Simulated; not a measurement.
# SmBNi3, RPBE: a self-consistent calculation at fixed positions

Program: an electronic-structure code (development build), plane waves with its own PAW datasets. The cell is a known structure type with other elements put in, at an estimated volume. It was generated, and needn't be a real material.

## Input

Lengths are in Å, energies in eV and positions fractional. Keys for the starting density, mixing and convergence are left out.

```yaml
crystal:
  lattice:
    - [3.919714, 0.0, 0.0]
    - [0.0, 3.919714, 0.0]
    - [0.0, 0.0, 3.919714]
  atoms:
    - { symbol: Sm, position: [0.0, 0.0, 0.0] }
    - { symbol: B, position: [0.5, 0.5, 0.5] }
    - { symbol: Ni, position: [0.0, 0.5, 0.5] }
    - { symbol: Ni, position: [0.5, 0.0, 0.5] }
    - { symbol: Ni, position: [0.5, 0.5, 0.0] }
kpoints:
  mp_grid: { grid: [5, 5, 5], shift: [0.5, 0.5, 0.5] }
magnetization:
  spin_polarized: false
scf:
  occupations: { method: methfessel_paxton, width: 0.0421 }
  lower_state_search: "off"
hamiltonian:
  pseudopotentials: { kind: paw }
  xc: rpbe
basis:
  ecutwfc: 420
```

## Result

- Free energy: -25942.4466 eV per cell, -5188.4893 eV per atom (its zero depends on the PAW datasets)
- Energy extrapolated to zero smearing: -25942.4465 eV per cell
- Valence electrons: 73
- k-points at the start of the run: 10
- Spin: not polarised

Electrons near each atom are the smooth valence density's integral over a sphere (radii in Å: Sm 1.40, B 1.15, Ni 1.38). The spheres may overlap, only waves up to 11 Å⁻¹ are summed, and the values aren't ionic charges.

| Atom | Electrons |
|---|---|
| Sm 1 | 13.96 |
| B 2 | 3.43 |
| Ni 3 | 18.11 |
| Ni 4 | 18.11 |
| Ni 5 | 18.11 |

Long-wave Fourier components of the smooth valence density, as its integral over the cell times exp(-iG·r), in electrons:

| h k l | d, Å | Re | Im |
|---|---|---|---|
| 0 0 1 | 3.920 | -6.24 | 0.00 |
| 0 1 0 | 3.920 | -6.24 | 0.00 |
| 1 0 0 | 3.920 | -6.24 | 0.00 |
| 0 1 1 | 2.772 | -3.88 | 0.00 |
| 0 1 -1 | 2.772 | -3.88 | 0.00 |
| 1 0 1 | 2.772 | -3.88 | 0.00 |
| 1 0 -1 | 2.772 | -3.88 | 0.00 |
| 1 1 0 | 2.772 | -3.88 | 0.00 |
| 1 -1 0 | 2.772 | -3.88 | 0.00 |
| 1 1 1 | 2.263 | 39.9 | 0.00 |
| 1 1 -1 | 2.263 | 39.9 | 0.00 |
| 1 -1 1 | 2.263 | 39.9 | 0.00 |
| 1 -1 -1 | 2.263 | 39.9 | 0.00 |
| 0 0 2 | 1.960 | 36.1 | 0.00 |

This state isn't known to be the ground state.
